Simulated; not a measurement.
# Ce2H2Si2Ni2, PBE +U: a self-consistent calculation at fixed positions

Program: an electronic-structure code (development build), plane waves with its own PAW datasets. The cell is a known structure type with other elements put in, at an estimated volume. It was generated, and needn't be a real material.

## Input

Lengths are in Å, energies in eV and positions fractional. Keys for the starting density, mixing and convergence are left out.

```yaml
crystal:
  lattice:
    - [4.0275082, 0.0, 0.0]
    - [0.0, 4.0275082, 0.0]
    - [0.0, 0.0, 7.71108321]
  atoms:
    - { symbol: Ce, position: [0.25, 0.25, 0.6709], spin: 1.0 }
    - { symbol: Ce, position: [0.75, 0.75, 0.3291], spin: 1.0 }
    - { symbol: H, position: [0.25, 0.75, 0.5], spin: 0.0 }
    - { symbol: H, position: [0.75, 0.25, 0.5], spin: 0.0 }
    - { symbol: Si, position: [0.25, 0.25, 0.1643], spin: 0.0 }
    - { symbol: Si, position: [0.75, 0.75, 0.8357], spin: 0.0 }
    - { symbol: Ni, position: [0.75, 0.25, 0.0], spin: 2.0 }
    - { symbol: Ni, position: [0.25, 0.75, 0.0], spin: 2.0 }
kpoints:
  mp_grid: { grid: [5, 5, 3], shift: [0.5, 0.5, 0.5] }
magnetization:
  spin_polarized: true
scf:
  occupations: { method: fermi_dirac }
  lower_state_search: "off"
hamiltonian:
  pseudopotentials: { kind: paw }
  xc: pbe
  hubbard:
    projectors: all-electron-ortho-atomic
    sites:
      - { species: Ce, l: f, u_eff: 4.07 }
      - { species: Ni, l: d, u_eff: 3.29 }
basis:
  ecutwfc: 420
```

## Result

- Free energy: -26135.0072 eV per cell, -3266.8759 eV per atom (its zero depends on the PAW datasets)
- Energy extrapolated to zero smearing: -26134.9341 eV per cell
- Valence electrons: 70
- k-points at the start of the run: 12
- Spin: collinear
- Total spin moment of the cell: about 2.4 μB

Electrons near each atom are the smooth valence density's integral over a sphere (radii in Å: Ce 1.40, H 0.66, Si 1.40, Ni 1.38). The spheres may overlap, only waves up to 11 Å⁻¹ are summed, and the values aren't ionic charges. The spin moments are the program's own, from other spheres that don't overlap.

| Atom | Electrons | Spin moment, μB |
|---|---|---|
| Ce 1 | 9.29 | 0.93 |
| Ce 2 | 9.29 | 0.93 |
| H 3 | 0.67 | 0.00 |
| H 4 | 0.67 | 0.00 |
| Si 5 | 3.44 | 0.00 |
| Si 6 | 3.44 | 0.00 |
| Ni 7 | 17.84 | 0.10 |
| Ni 8 | 17.84 | 0.10 |

Long-wave Fourier components of the smooth valence density, as its integral over the cell times exp(-iG·r), in electrons:

| h k l | d, Å | Re | Im |
|---|---|---|---|
| 0 0 1 | 7.711 | 26.2 | 0.00 |
| 0 0 2 | 3.856 | 23.0 | 0.00 |
| 0 1 1 | 3.570 | 7.57 | 0.00 |
| 0 1 -1 | 3.570 | -7.57 | 0.00 |
| 1 0 1 | 3.570 | 7.57 | 0.00 |
| 1 0 -1 | 3.570 | -7.57 | 0.00 |
| 1 1 0 | 2.848 | 18.0 | 0.00 |
| 1 -1 0 | 2.848 | -18.0 | 0.00 |
| 0 1 2 | 2.785 | -8.14 | 0.00 |
| 0 1 -2 | 2.785 | 8.14 | 0.00 |
| 1 0 2 | 2.785 | -8.14 | 0.00 |
| 1 0 -2 | 2.785 | 8.14 | 0.00 |
| 1 1 1 | 2.671 | 27.2 | 0.00 |
| 1 1 -1 | 2.671 | 27.2 | 0.00 |

This state isn't known to be the ground state. An open f shell has many self-consistent states, and a run often ends in a higher one.
